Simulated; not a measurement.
# TeK2Y6, PBE: a self-consistent calculation at fixed positions

Program: an electronic-structure code (development build), plane waves with its own PAW datasets. The cell is a known structure type with other elements put in, at an estimated volume. It was generated, and needn't be a real material.

## Input

Lengths are in Å, energies in eV and positions fractional. Keys for the starting density, mixing and convergence are left out.

```yaml
crystal:
  lattice:
    - [0.0, 7.195327, 0.0]
    - [7.195327, 0.0, 0.0]
    - [3.597664, 3.597664, -5.087909]
  atoms:
    - { symbol: Te, position: [0.0, 0.0, 0.0] }
    - { symbol: K, position: [0.25, 0.75, 0.5] }
    - { symbol: K, position: [0.75, 0.25, 0.5] }
    - { symbol: "Y", position: [0.25, 0.25, 0.5] }
    - { symbol: "Y", position: [0.75, 0.75, 0.5] }
    - { symbol: "Y", position: [0.251, 0.251, 0.0] }
    - { symbol: "Y", position: [0.251, 0.749, 0.0] }
    - { symbol: "Y", position: [0.749, 0.749, 0.0] }
    - { symbol: "Y", position: [0.749, 0.251, 0.0] }
kpoints:
  mp_grid: { grid: [3, 3, 4], shift: [0.5, 0.5, 0.5] }
magnetization:
  spin_polarized: false
scf:
  occupations: { method: cold, width: 0.1524 }
  lower_state_search: "off"
hamiltonian:
  pseudopotentials: { kind: paw }
  xc: pbe
basis:
  ecutwfc: 420
```

## Result

- Free energy: -33140.1671 eV per cell, -3682.2408 eV per atom (its zero depends on the PAW datasets)
- Energy extrapolated to zero smearing: -33140.1731 eV per cell
- Valence electrons: 100
- k-points at the start of the run: 12
- Spin: not polarised

Electrons near each atom are the smooth valence density's integral over a sphere (radii in Å: Te 1.40, K 1.40, Y 1.40). The spheres may overlap, only waves up to 11 Å⁻¹ are summed, and the values aren't ionic charges.

| Atom | Electrons |
|---|---|
| Te 1 | 15.05 |
| K 2 | 7.97 |
| K 3 | 7.97 |
| Y 4 | 9.07 |
| Y 5 | 9.07 |
| Y 6 | 9.06 |
| Y 7 | 9.06 |
| Y 8 | 9.06 |
| Y 9 | 9.06 |

Long-wave Fourier components of the smooth valence density, as its integral over the cell times exp(-iG·r), in electrons:

| h k l | d, Å | Re | Im |
|---|---|---|---|
| 0 1 0 | 5.875 | 13.5 | 0.00 |
| 0 1 1 | 5.875 | 13.6 | 0.00 |
| 1 0 0 | 5.875 | 13.5 | 0.00 |
| 1 0 1 | 5.875 | 13.6 | 0.00 |
| 0 0 1 | 5.088 | 15.3 | 0.00 |
| 1 1 1 | 5.088 | 15.3 | 0.00 |
| 1 -1 0 | 5.088 | 15.3 | 0.00 |
| 1 1 2 | 3.598 | 9.96 | 0.00 |
| 1 1 0 | 3.598 | 9.96 | 0.00 |
| 1 -1 1 | 3.598 | 9.97 | 0.00 |
| 1 -1 -1 | 3.598 | 9.97 | 0.00 |
| 0 2 1 | 3.598 | 9.99 | 0.00 |
| 2 0 1 | 3.598 | 9.99 | 0.00 |
| 0 1 2 | 3.068 | 9.23 | 0.00 |

This state isn't known to be the ground state.
